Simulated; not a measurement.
# RhBaAg2Se4, a composed functional +U: a self-consistent calculation at fixed positions

Program: an electronic-structure code (development build), plane waves with its own PAW datasets. The cell is a known structure type with other elements put in, at an estimated volume. It was generated, and needn't be a real material.

## Input

Lengths are in Å, energies in eV and positions fractional. Keys for the starting density, mixing and convergence are left out.

```yaml
crystal:
  lattice:
    - [-3.54818181, 3.65123857, 4.14892968]
    - [3.54818181, -3.65123857, 4.14892968]
    - [3.54818181, 3.65123857, -4.14892968]
  atoms:
    - { symbol: Rh, position: [0.5, 0.5, 0.0] }
    - { symbol: Ba, position: [0.0, 0.0, 0.0] }
    - { symbol: Ag, position: [0.7092, 0.2092, 0.5] }
    - { symbol: Ag, position: [0.2908, 0.7908, 0.5] }
    - { symbol: Se, position: [0.85125, 0.85325, 0.384] }
    - { symbol: Se, position: [0.46925, 0.46725, 0.616] }
    - { symbol: Se, position: [0.14875, 0.53275, 0.002] }
    - { symbol: Se, position: [0.53075, 0.14675, 0.998] }
kpoints:
  mp_grid: { grid: [4, 4, 4], shift: [0.5, 0.5, 0.5] }
magnetization:
  spin_polarized: false
scf:
  occupations: { method: fermi_dirac }
  lower_state_search: "off"
hamiltonian:
  pseudopotentials: { kind: paw }
  xc: { exchange: rpbe, correlation: pbe }
  hubbard:
    projectors: all-electron-ortho-atomic
    sites: [{ species: Rh, l: d, u_eff: 3.89 }]
basis:
  ecutwfc: 420
```

## Result

- Free energy: -49468.7100 eV per cell, -6183.5888 eV per atom (its zero depends on the PAW datasets)
- Energy extrapolated to zero smearing: -49468.6163 eV per cell
- Valence electrons: 129
- k-points at the start of the run: 17
- Spin: not polarised

Electrons near each atom are the smooth valence density's integral over a sphere (radii in Å: Rh 1.40, Ba 1.40, Ag 1.40, Se 1.40). The spheres may overlap, only waves up to 11 Å⁻¹ are summed, and the values aren't ionic charges.

| Atom | Electrons |
|---|---|
| Rh 1 | 16.47 |
| Ba 2 | 7.33 |
| Ag 3 | 17.97 |
| Ag 4 | 17.97 |
| Se 5 | 15.05 |
| Se 6 | 15.05 |
| Se 7 | 15.05 |
| Se 8 | 15.05 |

Eigenvalues of the Hubbard occupation matrices (for one spin):

- Rh 1 4d: 0.66 0.75 0.76 0.97 0.98

Long-wave Fourier components of the smooth valence density, as its integral over the cell times exp(-iG·r), in electrons:

| h k l | d, Å | Re | Im |
|---|---|---|---|
| 0 1 -1 | 5.482 | -27.1 | 0.00 |
| 1 0 0 | 5.482 | -27.1 | 0.00 |
| 0 1 0 | 5.393 | -9.90 | 0.00 |
| 1 0 -1 | 5.393 | -9.90 | 0.00 |
| 0 0 1 | 5.089 | -4.72 | 0.00 |
| 1 -1 0 | 5.089 | -4.72 | 0.00 |
| 1 1 -1 | 4.149 | -29.9 | 0.00 |
| 1 -1 1 | 3.651 | 9.47 | 0.00 |
| 1 -1 -1 | 3.548 | 8.41 | 0.00 |
| 0 2 -1 | 3.216 | 35.7 | -35.8 |
| 1 1 0 | 3.216 | 35.7 | 35.8 |
| 1 1 -2 | 3.216 | 35.7 | 35.8 |
| 2 0 -1 | 3.216 | 35.7 | -35.8 |
| 0 1 -2 | 3.023 | 5.17 | -23.4 |

This state isn't known to be the ground state.
